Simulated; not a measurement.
# FeNaO2, HSE06: a self-consistent calculation at fixed positions

Program: an electronic-structure code (development build), plane waves with its own PAW datasets. The cell is a known structure type with other elements put in, at an estimated volume. It was generated, and needn't be a real material.

## Input

Lengths are in Å, energies in eV and positions fractional. Keys for the starting density, mixing and convergence are left out.

```yaml
crystal:
  lattice:
    - [1.497788, 2.594244, 0.0]
    - [-1.497788, 2.594244, 0.0]
    - [0.0, -1.729493, 5.45606]
  atoms:
    - { symbol: Fe, position: [0.5, 0.5, 0.5], spin: 4.0 }
    - { symbol: Na, position: [0.0, 0.0, 0.0], spin: 0.0 }
    - { symbol: O, position: [0.235, 0.235, 0.705], spin: 0.0 }
    - { symbol: O, position: [0.765, 0.765, 0.295], spin: 0.0 }
kpoints:
  mp_grid: { grid: [7, 7, 4], shift: [0, 0, 0] }
magnetization:
  spin_polarized: true
scf:
  occupations: { method: gaussian, width: 0.2073 }
hamiltonian:
  pseudopotentials: { kind: paw }
  xc: hse06
basis:
  ecutwfc: 420
```

## Result

- Free energy: -7101.9169 eV per cell, -1775.4792 eV per atom (its zero depends on the PAW datasets)
- Energy extrapolated to zero smearing: -7101.9169 eV per cell
- Valence electrons: 37
- k-points at the start of the run: 60
- Spin: collinear
- Total spin moment of the cell: about 5.0 μB

Electrons near each atom are the smooth valence density's integral over a sphere (radii in Å: Fe 1.40, Na 1.40, O 0.95). The spheres may overlap, only waves up to 11 Å⁻¹ are summed, and the values aren't ionic charges. The spin moments are the program's own, from other spheres that don't overlap.

| Atom | Electrons | Spin moment, μB |
|---|---|---|
| Fe 1 | 15.62 | 4.06 |
| Na 2 | 8.52 | 0.01 |
| O 3 | 5.74 | 0.33 |
| O 4 | 5.74 | 0.33 |

Long-wave Fourier components of the smooth valence density, as its integral over the cell times exp(-iG·r), in electrons:

| h k l | d, Å | Re | Im |
|---|---|---|---|
| 0 0 1 | 5.456 | -9.12 | 0.00 |
| 0 0 2 | 2.728 | 9.72 | 0.00 |
| 1 0 0 | 2.562 | -3.12 | 0.00 |
| 0 1 0 | 2.562 | -3.12 | 0.00 |
| 1 1 -1 | 2.562 | -3.12 | 0.00 |
| 1 0 -1 | 2.473 | 8.32 | 0.00 |
| 0 1 -1 | 2.473 | 8.32 | 0.00 |
| 1 1 0 | 2.473 | 8.32 | 0.00 |
| 1 0 1 | 2.191 | 21.1 | 0.00 |
| 0 1 1 | 2.191 | 21.1 | 0.00 |
| 1 1 -2 | 2.191 | 21.1 | 0.00 |
| 1 0 -2 | 2.033 | -0.26 | 0.00 |
| 1 1 1 | 2.033 | -0.26 | 0.00 |
| 0 1 -2 | 2.033 | -0.26 | 0.00 |

This state isn't known to be the ground state. A hybrid can settle in a wrong state on a partly filled d or f shell, so these values are doubtful.
